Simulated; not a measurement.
# Ge3Lu, r2SCAN: a self-consistent calculation at fixed positions

Program: an electronic-structure code (development build), plane waves with its own PAW datasets. The cell is a known structure type with other elements put in, then strained and with its atoms displaced. It was generated, and needn't be a real material.

## Input

Lengths are in Å, energies in eV and positions fractional. Keys for the starting density, mixing and convergence are left out.

```yaml
crystal:
  lattice:
    - [4.228329, -0.006505, 0.001071]
    - [-0.006505, 4.238623, 0.037417]
    - [0.001071, 0.037417, 4.261265]
  atoms:
    - { symbol: Ge, position: [0.97186, 0.505866, 0.478292] }
    - { symbol: Ge, position: [0.467986, 0.998414, 0.463479] }
    - { symbol: Ge, position: [0.607, 0.558364, 0.052219] }
    - { symbol: Lu, position: [0.952197, 0.00969, 0.954213] }
kpoints:
  mp_grid: { grid: [4, 4, 4], shift: [0.5, 0.0, 0.5] }
magnetization:
  spin_polarized: false
scf:
  occupations: { method: cold, width: 0.1608 }
  lower_state_search: "off"
hamiltonian:
  pseudopotentials: { kind: paw }
  xc: r2scan
basis:
  ecutwfc: 500
```

## Result

- Free energy: -27652.2815 eV per cell, -6913.0704 eV per atom (its zero depends on the PAW datasets)
- Energy extrapolated to zero smearing: -27652.2806 eV per cell
- Valence electrons: 67
- k-points at the start of the run: 32
- Spin: not polarised

Electrons near each atom are the smooth valence density's integral over a sphere (radii in Å: Ge 1.40, Lu 1.40). The spheres may overlap, only waves up to 11 Å⁻¹ are summed, and the values aren't ionic charges.

| Atom | Electrons |
|---|---|
| Ge 1 | 13.03 |
| Ge 2 | 12.91 |
| Ge 3 | 13.25 |
| Lu 4 | 23.03 |

Long-wave Fourier components of the smooth valence density, as its integral over the cell times exp(-iG·r), in electrons:

| h k l | d, Å | Re | Im |
|---|---|---|---|
| 0 0 1 | 4.261 | 7.83 | -2.02 |
| 0 1 0 | 4.238 | 9.54 | 3.39 |
| 1 0 0 | 4.228 | 10.4 | 12.8 |
| 0 1 1 | 3.032 | 9.55 | 8.81 |
| 1 0 1 | 3.002 | 8.56 | 18.8 |
| 1 0 -1 | 3.001 | 7.98 | 2.91 |
| 1 -1 0 | 2.998 | 6.34 | -0.72 |
| 1 1 0 | 2.989 | 2.46 | -7.57 |
| 0 1 -1 | 2.979 | 6.48 | -4.98 |
| 1 -1 -1 | 2.466 | 40.7 | 1.63 |
| 1 1 1 | 2.462 | 30.5 | 5.19 |
| 1 -1 1 | 2.438 | 34.4 | 10.4 |
| 1 1 -1 | 2.432 | 38.1 | -6.35 |
| 0 0 2 | 2.130 | 31.5 | 7.94 |

This state isn't known to be the ground state.
